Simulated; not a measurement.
# AgHg2Ti, PBE: a self-consistent calculation at fixed positions

Program: an electronic-structure code (development build), plane waves with its own PAW datasets. The cell matches entry 1509376 of the Crystallography Open Database, at 0.998 times its volume per atom.

## Input

Lengths are in Å, energies in eV and positions fractional. Keys for the starting density, mixing and convergence are left out.

```yaml
crystal:
  lattice:
    - [4.147175, 0.0, 0.0]
    - [0.0, 4.147175, 0.0]
    - [0.0, 0.0, 4.057236]
  atoms:
    - { symbol: Ag, position: [0.0, 0.0, 0.0] }
    - { symbol: Hg, position: [0.0, 0.5, 0.5] }
    - { symbol: Hg, position: [0.5, 0.0, 0.5] }
    - { symbol: Ti, position: [0.5, 0.5, 0.0] }
kpoints:
  mp_grid: { grid: [4, 4, 5], shift: [0.5, 0.5, 0.5] }
magnetization:
  spin_polarized: false
scf:
  occupations: { method: fermi_dirac }
  lower_state_search: "off"
hamiltonian:
  pseudopotentials: { kind: paw }
  xc: pbe
basis:
  ecutwfc: 420
```

## Result

- Free energy: -37716.3734 eV per cell, -9429.0933 eV per atom (its zero depends on the PAW datasets)
- Energy extrapolated to zero smearing: -37716.2998 eV per cell
- Valence electrons: 71
- k-points at the start of the run: 9
- Spin: not polarised

Electrons near each atom are the smooth valence density's integral over a sphere (radii in Å: Ag 1.40, Hg 1.40, Ti 1.40). The spheres may overlap, only waves up to 11 Å⁻¹ are summed, and the values aren't ionic charges.

| Atom | Electrons |
|---|---|
| Ag 1 | 18.23 |
| Hg 2 | 18.81 |
| Hg 3 | 18.81 |
| Ti 4 | 10.77 |

Long-wave Fourier components of the smooth valence density, as its integral over the cell times exp(-iG·r), in electrons:

| h k l | d, Å | Re | Im |
|---|---|---|---|
| 0 1 0 | 4.147 | 6.18 | 0.00 |
| 1 0 0 | 4.147 | 6.18 | 0.00 |
| 0 0 1 | 4.057 | -6.60 | 0.00 |
| 1 1 0 | 2.933 | -4.98 | 0.00 |
| 1 -1 0 | 2.933 | -4.98 | 0.00 |
| 0 1 1 | 2.900 | 5.27 | 0.00 |
| 0 1 -1 | 2.900 | 5.27 | 0.00 |
| 1 0 1 | 2.900 | 5.27 | 0.00 |
| 1 0 -1 | 2.900 | 5.27 | 0.00 |
| 1 1 1 | 2.377 | 35.8 | 0.00 |
| 1 1 -1 | 2.377 | 35.8 | 0.00 |
| 1 -1 1 | 2.377 | 35.8 | 0.00 |
| 1 -1 -1 | 2.377 | 35.8 | 0.00 |
| 0 2 0 | 2.074 | 30.1 | 0.00 |

This state isn't known to be the ground state.
